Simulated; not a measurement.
# Pb2Cs2Sc4Br2, PBE: a self-consistent calculation at fixed positions

Program: an electronic-structure code (development build), plane waves with its own PAW datasets. The cell is a known structure type with other elements put in, at an estimated volume. It was generated, and needn't be a real material.

## Input

Lengths are in Å, energies in eV and positions fractional. Keys for the starting density, mixing and convergence are left out.

```yaml
crystal:
  lattice:
    - [5.302185, 0.0, 0.0]
    - [0.0, 14.309816, 0.0]
    - [-0.191953, 0.0, 4.817043]
  atoms:
    - { symbol: Pb, position: [0.0, 0.0, 0.5] }
    - { symbol: Pb, position: [0.0, 0.5, 0.5] }
    - { symbol: Cs, position: [0.35556, 0.25, 0.48626] }
    - { symbol: Cs, position: [0.64444, 0.75, 0.51374] }
    - { symbol: Sc, position: [0.99848, 0.14368, 0.00569] }
    - { symbol: Sc, position: [0.00152, 0.64368, 0.99431] }
    - { symbol: Sc, position: [0.00152, 0.85632, 0.99431] }
    - { symbol: Sc, position: [0.99848, 0.35632, 0.00569] }
    - { symbol: Br, position: [0.5, 0.0, 0.5] }
    - { symbol: Br, position: [0.5, 0.5, 0.5] }
kpoints:
  mp_grid: { grid: [4, 2, 4], shift: [0.0, 0.0, 0.5] }
magnetization:
  spin_polarized: false
scf:
  occupations: { method: fermi_dirac }
  lower_state_search: "off"
hamiltonian:
  pseudopotentials: { kind: paw }
  xc: pbe
basis:
  ecutwfc: 420
```

## Result

- Free energy: -49258.7527 eV per cell, -4925.8753 eV per atom (its zero depends on the PAW datasets)
- Energy extrapolated to zero smearing: -49258.5071 eV per cell
- Valence electrons: 104
- k-points at the start of the run: 16
- Spin: not polarised

Electrons near each atom are the smooth valence density's integral over a sphere (radii in Å: Pb 1.40, Cs 1.40, Sc 1.40, Br 1.40). The spheres may overlap, only waves up to 11 Å⁻¹ are summed, and the values aren't ionic charges.

| Atom | Electrons |
|---|---|
| Pb 1 | 12.21 |
| Pb 2 | 12.21 |
| Cs 3 | 6.71 |
| Cs 4 | 6.71 |
| Sc 5 | 9.36 |
| Sc 6 | 9.36 |
| Sc 7 | 9.36 |
| Sc 8 | 9.36 |
| Br 9 | 6.19 |
| Br 10 | 6.19 |

Long-wave Fourier components of the smooth valence density, as its integral over the cell times exp(-iG·r), in electrons:

| h k l | d, Å | Re | Im |
|---|---|---|---|
| 0 2 0 | 7.155 | 13.2 | 0.00 |
| 1 0 0 | 5.298 | 39.9 | 0.00 |
| 1 1 0 | 4.968 | -8.67 | 0.00 |
| 1 -1 0 | 4.968 | 8.67 | 0.00 |
| 0 0 1 | 4.817 | -8.84 | 0.00 |
| 0 1 1 | 4.565 | -1.84 | 0.00 |
| 0 1 -1 | 4.565 | 1.84 | 0.00 |
| 1 2 0 | 4.258 | 9.64 | 0.00 |
| 1 -2 0 | 4.258 | 9.64 | 0.00 |
| 0 2 1 | 3.996 | -25.8 | 0.00 |
| 0 2 -1 | 3.996 | -25.8 | 0.00 |
| 1 0 -1 | 3.637 | 24.4 | 0.00 |
| 0 4 0 | 3.578 | 8.67 | 0.00 |
| 1 3 0 | 3.545 | 6.24 | 0.00 |

This state isn't known to be the ground state.
